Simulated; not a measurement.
# Mn2, PBE: a self-consistent calculation at fixed positions

Program: an electronic-structure code (development build), plane waves with its own PAW datasets. The cell is a known structure type with other elements put in, at an estimated volume. It was generated, and needn't be a real material.

## Input

Lengths are in Å, energies in eV and positions fractional. Keys for the starting density, mixing and convergence are left out.

```yaml
crystal:
  lattice:
    - [2.98962765, 0.0, 0.0]
    - [0.0, 2.98962765, 0.0]
    - [0.0, 0.0, 2.98962765]
  atoms:
    - { symbol: Mn, position: [0.0, 0.0, 0.0], spin: 4.07, spin_axis: [0.0, 0.0, 1.0] }
    - { symbol: Mn, position: [0.5, 0.5, 0.5], spin: 4.07, spin_axis: [0.61826, 0.0, -0.78598] }
kpoints:
  mp_grid: { grid: [6, 6, 6], shift: [0.0, 0.0, 0.0] }
magnetization:
  noncollinear: true
  spin_orbit: false
scf:
  occupations: { method: fermi_dirac }
hamiltonian:
  pseudopotentials: { kind: paw }
  xc: pbe
basis:
  ecutwfc: 420
```

## Result

The moments were held by a constraint that the input above leaves out: spin_locking {"lock_directions": true}.

- Free energy: -7797.2674 eV per cell, -3898.6337 eV per atom (its zero depends on the PAW datasets)
- Energy extrapolated to zero smearing: -7797.1992 eV per cell
- Valence electrons: 30
- k-points at the start of the run: 20
- Spin: spinor wavefunctions
- Total spin moment of the cell: about (1.8, 0.0, 0.6) μB

Electrons near each atom are the smooth valence density's integral over a sphere (radii in Å: Mn 1.40). The spheres may overlap, only waves up to 11 Å⁻¹ are summed, and the values aren't ionic charges. The spin moments are the program's own, under a smooth weight round each atom that overlaps its neighbours', so an atom can show some of a neighbour's spin and they needn't add up to the total.

| Atom | Electrons | Spin moment (x, y, z), μB |
|---|---|---|
| Mn 1 | 14.57 | 0.04, 0.00, 2.60 |
| Mn 2 | 14.57 | 1.64, 0.00, -2.02 |

Long-wave Fourier components of the smooth valence density, as its integral over the cell times exp(-iG·r), in electrons:

| h k l | d, Å | Re | Im |
|---|---|---|---|
| 0 1 1 | 2.114 | 15.7 | 0.00 |
| 0 1 -1 | 2.114 | 15.7 | 0.00 |
| 1 0 1 | 2.114 | 15.7 | 0.00 |
| 1 0 -1 | 2.114 | 15.7 | 0.00 |
| 1 1 0 | 2.114 | 15.7 | 0.00 |
| 1 -1 0 | 2.114 | 15.7 | 0.00 |
| 0 0 2 | 1.495 | 10.4 | 0.00 |
| 0 2 0 | 1.495 | 10.4 | 0.00 |
| 2 0 0 | 1.495 | 10.4 | 0.00 |
| 1 1 2 | 1.220 | 7.09 | 0.00 |
| 1 1 -2 | 1.220 | 7.09 | 0.00 |
| 1 2 1 | 1.220 | 7.09 | 0.00 |
| 1 2 -1 | 1.220 | 7.09 | 0.00 |
| 1 -2 1 | 1.220 | 7.09 | 0.00 |
